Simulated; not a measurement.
# S2C6, a composed functional: a self-consistent calculation at fixed positions

Program: an electronic-structure code (development build), plane waves with its own PAW datasets. The cell is a known structure type with other elements put in, at an estimated volume, with no exact symmetry. It was generated, and needn't be a real material.

## Input

Lengths are in Å, energies in eV and positions fractional. Keys for the starting density, mixing and convergence are left out.

```yaml
crystal:
  lattice:
    - [4.22881621, -0.00891447, -0.00144728]
    - [-0.00891447, 4.22658986, 0.00139487]
    - [-0.00144728, 0.00139487, 4.22743746]
  atoms:
    - { symbol: S, position: [0.996504, 0.979007, 0.01286] }
    - { symbol: S, position: [0.498331, 0.495278, 0.524858] }
    - { symbol: C, position: [0.254107, 0.010165, 0.491438] }
    - { symbol: C, position: [0.4878, 0.756869, 0.995409] }
    - { symbol: C, position: [0.754276, 0.0229, 0.488858] }
    - { symbol: C, position: [0.494101, 0.269243, 0.994323] }
    - { symbol: C, position: [0.994373, 0.493537, 0.734609] }
    - { symbol: C, position: [0.014578, 0.486124, 0.222328] }
kpoints:
  mp_grid: { grid: [4, 4, 4], shift: [0.0, 0.5, 0.5] }
magnetization:
  spin_polarized: false
scf:
  occupations: { method: fermi_dirac, width: 0.0471 }
  lower_state_search: "off"
hamiltonian:
  pseudopotentials: { kind: paw }
  xc: { exchange: r2scan, correlation: pbe }
basis:
  ecutwfc: 500
```

## Result

- Free energy: -3288.6350 eV per cell, -411.0794 eV per atom (its zero depends on the PAW datasets)
- Energy extrapolated to zero smearing: -3288.6246 eV per cell
- Valence electrons: 36
- k-points at the start of the run: 32
- Spin: not polarised

Electrons near each atom are the smooth valence density's integral over a sphere (radii in Å: S 1.32, C 1.06). The spheres may overlap, only waves up to 11 Å⁻¹ are summed, and the values aren't ionic charges.

| Atom | Electrons |
|---|---|
| S 1 | 5.31 |
| S 2 | 5.33 |
| C 3 | 3.24 |
| C 4 | 3.27 |
| C 5 | 3.25 |
| C 6 | 3.27 |
| C 7 | 3.27 |
| C 8 | 3.26 |

Long-wave Fourier components of the smooth valence density, as its integral over the cell times exp(-iG·r), in electrons:

| h k l | d, Å | Re | Im |
|---|---|---|---|
| 1 0 0 | 4.229 | 0.00 | -0.43 |
| 0 0 1 | 4.227 | 0.26 | 0.14 |
| 0 1 0 | 4.227 | -0.27 | -0.56 |
| 1 -1 0 | 2.996 | 0.50 | 0.08 |
| 1 0 -1 | 2.991 | 0.90 | 0.47 |
| 0 1 1 | 2.990 | 0.15 | -0.05 |
| 1 0 1 | 2.989 | 0.47 | -0.88 |
| 0 1 -1 | 2.988 | 0.30 | 1.66 |
| 1 1 0 | 2.983 | 0.94 | 0.28 |
| 1 -1 -1 | 2.445 | -0.23 | -0.16 |
| 1 -1 1 | 2.443 | 0.37 | 0.01 |
| 1 1 -1 | 2.437 | -0.22 | 0.10 |
| 1 1 1 | 2.437 | 0.09 | 0.30 |
| 2 0 0 | 2.114 | 4.40 | 0.34 |

This state isn't known to be the ground state.
